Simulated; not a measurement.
# TiO3Ba, PBE: a self-consistent calculation at fixed positions

Program: an electronic-structure code (development build), plane waves with its own PAW datasets. The cell matches entry 1525437 of the Crystallography Open Database, at 1.027 times its volume per atom.

## Input

Lengths are in Å, energies in eV and positions fractional. Keys for the starting density, mixing and convergence are left out.

```yaml
crystal:
  lattice:
    - [4.02686556, 0.0, 0.0]
    - [0.0, 4.02686556, 0.0]
    - [0.0, 0.0, 4.06066238]
  atoms:
    - { symbol: Ti, position: [0.5, 0.5, 0.51] }
    - { symbol: O, position: [0.5, 0.0, 0.479] }
    - { symbol: O, position: [0.0, 0.5, 0.479] }
    - { symbol: O, position: [0.5, 0.5, 0.978] }
    - { symbol: Ba, position: [0.0, 0.0, 0.0] }
kpoints:
  mp_grid: { grid: [5, 5, 5], shift: [0.0, 0.0, 0.0] }
magnetization:
  spin_polarized: false
scf:
  occupations: { method: cold, width: 0.0257 }
  lower_state_search: "off"
hamiltonian:
  pseudopotentials: { kind: paw }
  xc: pbe
basis:
  ecutwfc: 420
```

## Result

- Free energy: -10159.5836 eV per cell, -2031.9167 eV per atom (its zero depends on the PAW datasets)
- Energy extrapolated to zero smearing: -10159.5836 eV per cell
- Valence electrons: 40
- k-points at the start of the run: 18
- Spin: not polarised

Electrons near each atom are the smooth valence density's integral over a sphere (radii in Å: Ti 1.40, O 0.95, Ba 1.40). The spheres may overlap, only waves up to 11 Å⁻¹ are summed, and the values aren't ionic charges.

| Atom | Electrons |
|---|---|
| Ti 1 | 11.62 |
| O 2 | 5.69 |
| O 3 | 5.69 |
| O 4 | 5.69 |
| Ba 5 | 7.43 |

Long-wave Fourier components of the smooth valence density, as its integral over the cell times exp(-iG·r), in electrons:

| h k l | d, Å | Re | Im |
|---|---|---|---|
| 0 0 1 | 4.061 | -8.49 | -0.09 |
| 0 1 0 | 4.027 | -8.52 | 0.00 |
| 1 0 0 | 4.027 | -8.52 | 0.00 |
| 0 1 1 | 2.859 | 5.66 | -1.06 |
| 0 1 -1 | 2.859 | 5.66 | 1.06 |
| 1 0 1 | 2.859 | 5.66 | -1.06 |
| 1 0 -1 | 2.859 | 5.66 | 1.06 |
| 1 1 0 | 2.847 | 5.59 | 0.00 |
| 1 -1 0 | 2.847 | 5.59 | 0.00 |
| 1 1 1 | 2.331 | 7.04 | 1.85 |
| 1 1 -1 | 2.331 | 7.04 | -1.85 |
| 1 -1 1 | 2.331 | 7.04 | 1.85 |
| 1 -1 -1 | 2.331 | 7.04 | -1.85 |
| 0 0 2 | 2.030 | 14.8 | 1.88 |

This state isn't known to be the ground state.
